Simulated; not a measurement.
# CeS2Te, PBE: a self-consistent calculation at fixed positions

Program: an electronic-structure code (development build), plane waves with its own PAW datasets. The cell is a known structure type with other elements put in, at an estimated volume. It was generated, and needn't be a real material.

## Input

Lengths are in Å, energies in eV and positions fractional. Keys for the starting density, mixing and convergence are left out.

```yaml
crystal:
  lattice:
    - [2.012843, 3.486343, 0.0]
    - [-2.012843, 3.486343, 0.0]
    - [0.0, -2.324229, 7.410712]
  atoms:
    - { symbol: Ce, position: [0.5, 0.5, 0.5] }
    - { symbol: S, position: [0.2321, 0.2321, 0.6963] }
    - { symbol: S, position: [0.7679, 0.7679, 0.3037] }
    - { symbol: Te, position: [0.0, 0.0, 0.0] }
kpoints:
  mp_grid: { grid: [5, 5, 3], shift: [0.0, 0.0, 0.0] }
magnetization:
  spin_polarized: false
scf:
  occupations: { method: fermi_dirac, width: 0.0849 }
  lower_state_search: "off"
hamiltonian:
  pseudopotentials: { kind: paw }
  xc: pbe
basis:
  ecutwfc: 420
```

## Result

- Free energy: -15362.7371 eV per cell, -3840.6843 eV per atom (its zero depends on the PAW datasets)
- Energy extrapolated to zero smearing: -15362.6419 eV per cell
- Valence electrons: 40
- k-points at the start of the run: 24
- Spin: not polarised

Electrons near each atom are the smooth valence density's integral over a sphere (radii in Å: Ce 1.40, S 1.32, Te 1.40). The spheres may overlap, only waves up to 11 Å⁻¹ are summed, and the values aren't ionic charges.

| Atom | Electrons |
|---|---|
| Ce 1 | 9.40 |
| S 2 | 5.35 |
| S 3 | 5.35 |
| Te 4 | 13.80 |

Long-wave Fourier components of the smooth valence density, as its integral over the cell times exp(-iG·r), in electrons:

| h k l | d, Å | Re | Im |
|---|---|---|---|
| 0 0 1 | 7.411 | 0.95 | 0.00 |
| 0 0 2 | 3.705 | 11.8 | 0.00 |
| 1 1 -1 | 3.444 | 5.54 | 0.00 |
| 0 1 0 | 3.444 | 5.54 | 0.00 |
| 1 0 0 | 3.444 | 5.54 | 0.00 |
| 1 1 0 | 3.327 | 9.36 | 0.00 |
| 0 1 -1 | 3.327 | 9.36 | 0.00 |
| 1 0 -1 | 3.327 | 9.36 | 0.00 |
| 1 1 -2 | 2.953 | 18.2 | 0.00 |
| 0 1 1 | 2.953 | 18.2 | 0.00 |
| 1 0 1 | 2.953 | 18.2 | 0.00 |
| 0 1 -2 | 2.744 | 7.19 | 0.00 |
| 1 0 -2 | 2.744 | 7.19 | 0.00 |
| 1 1 1 | 2.744 | 7.19 | 0.00 |

This state isn't known to be the ground state.
